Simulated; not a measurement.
# NH3, BLYP: a self-consistent calculation at fixed positions

Program: an electronic-structure code (development build), plane waves with its own PAW datasets. The system is an isolated atom, molecule or cluster in a periodic box.

## Input

Lengths are in Å, energies in eV and positions fractional. Keys for the starting density, mixing and convergence are left out.

```yaml
crystal:
  lattice:
    - [11.618114, 0.0, 0.0]
    - [0.0, 11.06085, 0.0]
    - [0.0, 0.0, 11.235048]
  atoms:
    - { symbol: "N", position: [0.509466303, 0.535904324, 0.529647332] }
    - { symbol: H, position: [0.567977028, 0.453789001, 0.553246953] }
    - { symbol: H, position: [0.432022972, 0.48781947, 0.537540068] }
    - { symbol: H, position: [0.53259756, 0.546210999, 0.446753047] }
kpoints:
  mp_grid: { grid: [1, 1, 1], shift: [0.0, 0.0, 0.0] }
magnetization:
  spin_polarized: false
scf:
  occupations: { method: gaussian, width: 0.0107 }
  lower_state_search: "off"
hamiltonian:
  pseudopotentials: { kind: paw }
  xc: blyp
basis:
  ecutwfc: 420
```

## Result

- Free energy: -433.6002 eV per cell, -108.4001 eV per atom (its zero depends on the PAW datasets)
- Energy extrapolated to zero smearing: -433.6002 eV per cell
- Valence electrons: 8
- k-points at the start of the run: 1
- Spin: not polarised

Electrons near each atom are the smooth valence density's integral over a sphere (radii in Å: N 1.02, H 0.66). The spheres may overlap, only waves up to 11 Å⁻¹ are summed, and the values aren't ionic charges.

| Atom | Electrons |
|---|---|
| N 1 | 5.29 |
| H 2 | 0.75 |
| H 3 | 0.91 |
| H 4 | 1.04 |

Long-wave Fourier components of the smooth valence density, as its integral over the cell times exp(-iG·r), in electrons:

| h k l | d, Å | Re | Im |
|---|---|---|---|
| 1 0 0 | 11.618 | -7.59 | 0.49 |
| 0 0 1 | 11.235 | -7.52 | 1.21 |
| 0 1 0 | 11.061 | -7.50 | 1.16 |
| 1 0 1 | 8.076 | 7.09 | -1.59 |
| 1 0 -1 | 8.076 | 7.20 | 0.69 |
| 1 1 0 | 8.011 | 7.07 | -1.59 |
| 1 -1 0 | 8.011 | 7.17 | 0.69 |
| 0 1 1 | 7.882 | 6.95 | -2.22 |
| 0 1 -1 | 7.882 | 7.17 | 0.04 |
| 1 1 1 | 6.523 | -6.50 | 2.57 |
| 1 1 -1 | 6.523 | -6.82 | 0.40 |
| 1 -1 1 | 6.523 | -6.82 | 0.39 |
| 1 -1 -1 | 6.523 | -6.69 | -1.71 |
| 2 0 0 | 5.809 | 6.51 | -0.89 |

This state isn't known to be the ground state.
